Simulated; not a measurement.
# Cs2N2O6, a composed functional: a self-consistent calculation at fixed positions

Program: an electronic-structure code (development build), plane waves with its own PAW datasets. The cell is strained, with displaced atoms. It was generated, and needn't be a real material. It carries a charge of -1 e.

## Input

Lengths are in Å, energies in eV and positions fractional. Keys for the starting density, mixing and convergence are left out.

```yaml
crystal:
  lattice:
    - [5.77637, -0.002492, -0.020032]
    - [-0.002196, 5.14746, -0.002184]
    - [-0.017084, -0.002114, 4.971617]
  atoms:
    - { symbol: Cs, position: [0.006893, 0.462987, 0.595193] }
    - { symbol: Cs, position: [0.512315, 0.009908, 0.393737] }
    - { symbol: "N", position: [0.989074, 0.983538, 0.992111] }
    - { symbol: "N", position: [0.486486, 0.50042, 0.977624] }
    - { symbol: O, position: [0.173009, 0.977259, 0.894513] }
    - { symbol: O, position: [0.819661, 0.002221, 0.9031] }
    - { symbol: O, position: [0.666934, 0.495265, 0.139585] }
    - { symbol: O, position: [0.319316, 0.522102, 0.117006] }
    - { symbol: O, position: [0.025505, 0.993448, 0.233259] }
    - { symbol: O, position: [0.467648, 0.503012, 0.75826] }
kpoints:
  mp_grid: { grid: [2, 2, 2], shift: [0, 0, 0] }
magnetization:
  spin_polarized: false
scf:
  occupations: { method: fermi_dirac }
hamiltonian:
  pseudopotentials: { kind: paw }
  xc:
    exchange: pbe
    correlation: pbe
    exx: { coeff: 0.242, omega: 0.297 }
total_charge: -1
basis:
  ecutwfc: 420
```

## Result

The hybrid ran on the mesh above. Its free energy and density were then corrected to a 3×4×4 mesh, by adding the change that a PBE run showed between the two meshes.

- Free energy: -15502.4852 eV per cell, -1550.2485 eV per atom (its zero depends on the PAW datasets)
- Valence electrons: 65
- k-points at the start of the run: 8
- Spin: not polarised

Electrons near each atom are the smooth valence density's integral over a sphere (radii in Å: Cs 1.40, N 1.02, O 0.95). The spheres may overlap, only waves up to 11 Å⁻¹ are summed, and the values aren't ionic charges.

| Atom | Electrons |
|---|---|
| Cs 1 | 6.78 |
| Cs 2 | 6.78 |
| N 3 | 8.12 |
| N 4 | 7.60 |
| O 5 | 6.29 |
| O 6 | 6.53 |
| O 7 | 5.97 |
| O 8 | 6.23 |
| O 9 | 6.20 |
| O 10 | 6.48 |

Long-wave Fourier components of the smooth valence density, as the integral over the cell of the density times exp(-iG·r), in electrons:

| h k l | d, Å | Re | Im |
|---|---|---|---|
| 1 0 0 | 5.776 | -0.15 | -2.04 |
| 0 1 0 | 5.147 | 0.03 | 0.33 |
| 0 0 1 | 4.971 | 15.7 | -1.14 |
| 1 -1 0 | 3.845 | 15.8 | 1.74 |
| 1 1 0 | 3.841 | 18.8 | 1.34 |
| 1 0 -1 | 3.781 | -0.51 | -1.70 |
| 1 0 1 | 3.755 | 1.55 | 0.26 |
| 0 1 -1 | 3.578 | 0.93 | 4.20 |
| 0 1 1 | 3.575 | 1.75 | 0.31 |
| 1 1 -1 | 3.047 | 19.7 | 1.71 |
| 1 -1 -1 | 3.047 | 18.6 | -0.17 |
| 1 -1 1 | 3.035 | 14.1 | 0.23 |
| 1 1 1 | 3.032 | 17.0 | 1.62 |
| 2 0 0 | 2.888 | 8.62 | -0.18 |

This state isn't known to be the ground state.
